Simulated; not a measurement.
# Au2, r2SCAN: a self-consistent calculation at fixed positions

Program: an electronic-structure code (development build), plane waves with its own PAW datasets. The cell is a known structure type with other elements put in, then strained and with its atoms displaced. It was generated, and needn't be a real material.

## Input

Lengths are in Å, energies in eV and positions fractional. Keys for the starting density, mixing and convergence are left out.

```yaml
crystal:
  lattice:
    - [1.555608, 2.69262, 0.02164]
    - [-1.56595, 2.698591, 0.037192]
    - [-0.024418, 0.053328, 4.947259]
  atoms:
    - { symbol: Au, position: [0.345936, 0.320195, 0.252307] }
    - { symbol: Au, position: [0.661566, 0.669318, 0.746866] }
kpoints:
  mp_grid: { grid: [7, 7, 4], shift: [0.5, 0.5, 0.5] }
magnetization:
  spin_polarized: false
scf:
  occupations: { method: fermi_dirac }
  lower_state_search: "off"
hamiltonian:
  pseudopotentials: { kind: paw }
  xc: r2scan
basis:
  ecutwfc: 500
```

## Result

- Free energy: -26326.5926 eV per cell, -13163.2963 eV per atom (its zero depends on the PAW datasets)
- Energy extrapolated to zero smearing: -26326.5802 eV per cell
- Valence electrons: 38
- k-points at the start of the run: 98
- Spin: not polarised

Electrons near each atom are the smooth valence density's integral over a sphere (radii in Å: Au 1.40). The spheres may overlap, only waves up to 11 Å⁻¹ are summed, and the values aren't ionic charges.

| Atom | Electrons |
|---|---|
| Au 1 | 17.67 |
| Au 2 | 17.67 |

Long-wave Fourier components of the smooth valence density, as its integral over the cell times exp(-iG·r), in electrons:

| h k l | d, Å | Re | Im |
|---|---|---|---|
| 0 0 1 | 4.946 | -0.54 | 0.00 |
| 0 1 0 | 2.705 | -9.68 | -0.32 |
| 1 0 0 | 2.697 | -11.6 | 0.27 |
| 1 1 0 | 2.695 | -10.5 | -0.10 |
| 0 0 2 | 2.473 | -19.2 | -0.10 |
| 0 1 1 | 2.393 | -16.3 | -0.58 |
| 1 1 1 | 2.388 | 16.2 | 0.19 |
| 1 0 1 | 2.370 | -15.1 | 0.32 |
| 1 0 -1 | 2.365 | 15.4 | -0.40 |
| 0 1 -1 | 2.354 | 16.2 | 0.49 |
| 1 1 -1 | 2.345 | -15.5 | -0.10 |
| 0 1 2 | 1.843 | 5.98 | 0.23 |
| 1 1 2 | 1.842 | 5.70 | 0.08 |
| 1 0 2 | 1.825 | 6.94 | -0.13 |

This state isn't known to be the ground state.
